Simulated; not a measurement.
# Mn2Ge2Mg2, a composed functional: a self-consistent calculation at fixed positions

Program: an electronic-structure code (development build), plane waves with its own PAW datasets. The cell is strained, with displaced atoms. It was generated, and needn't be a real material.

## Input

Lengths are in Å, energies in eV and positions fractional. Keys for the starting density, mixing and convergence are left out.

```yaml
crystal:
  lattice:
    - [4.024299, 0.019393, -0.039869]
    - [0.019393, 4.101845, -0.06568]
    - [-0.065799, -0.108397, 6.4577]
  atoms:
    - { symbol: Mn, position: [0.758297, 0.256577, 0.499174], spin: 4.5 }
    - { symbol: Mn, position: [0.200622, 0.713654, 0.484809], spin: -4.5 }
    - { symbol: Ge, position: [0.247281, 0.2325, 0.721242] }
    - { symbol: Ge, position: [0.767419, 0.752658, 0.254058] }
    - { symbol: Mg, position: [0.224826, 0.217438, 0.139182] }
    - { symbol: Mg, position: [0.820049, 0.738007, 0.860424] }
kpoints:
  mp_grid: { grid: [5, 5, 3], shift: [0, 0, 0] }
magnetization:
  spin_polarized: true
scf:
  occupations: { method: cold, width: 0.1385 }
hamiltonian:
  pseudopotentials: { kind: paw }
  xc:
    exchange: pbe
    correlation: pbe
    exx: { coeff: 0.392, omega: 0.164 }
basis:
  ecutwfc: 420
```

## Result

- Free energy: -20238.1403 eV per cell, -3373.0234 eV per atom (its zero depends on the PAW datasets)
- Energy extrapolated to zero smearing: -20238.1428 eV per cell
- Valence electrons: 78
- k-points at the start of the run: 38
- Spin: collinear
- Total spin moment of the cell: about 0.0 μB

Electrons near each atom are the smooth valence density's integral over a sphere (radii in Å: Mn 1.40, Ge 1.40, Mg 1.40). The spheres may overlap, only waves up to 11 Å⁻¹ are summed, and the values aren't ionic charges. The spin moments are the program's own, from other spheres that don't overlap.

| Atom | Electrons | Spin moment, μB |
|---|---|---|
| Mn 1 | 14.39 | 4.07 |
| Mn 2 | 14.43 | -3.93 |
| Ge 3 | 13.29 | -0.01 |
| Ge 4 | 13.33 | 0.01 |
| Mg 5 | 8.90 | 0.00 |
| Mg 6 | 8.95 | 0.00 |

Long-wave Fourier components of the smooth valence density, as its integral over the cell times exp(-iG·r), in electrons:

| h k l | d, Å | Re | Im |
|---|---|---|---|
| 0 0 1 | 6.454 | -18.3 | -1.56 |
| 0 1 0 | 4.100 | -0.78 | -0.09 |
| 1 0 0 | 4.024 | 10.4 | -0.17 |
| 0 1 -1 | 3.513 | -7.17 | 2.45 |
| 1 0 -1 | 3.445 | -10.3 | 0.40 |
| 0 1 1 | 3.411 | 13.8 | 1.60 |
| 1 0 1 | 3.384 | 7.62 | 0.90 |
| 0 0 2 | 3.227 | -0.88 | -0.93 |
| 1 1 0 | 2.885 | -13.1 | 4.26 |
| 1 -1 0 | 2.859 | 11.7 | -6.22 |
| 1 1 -1 | 2.671 | -23.0 | -3.15 |
| 1 -1 1 | 2.622 | 27.2 | -1.30 |
| 1 -1 -1 | 2.606 | 22.7 | -1.58 |
| 1 1 1 | 2.598 | -24.4 | -4.42 |

This state isn't known to be the ground state.
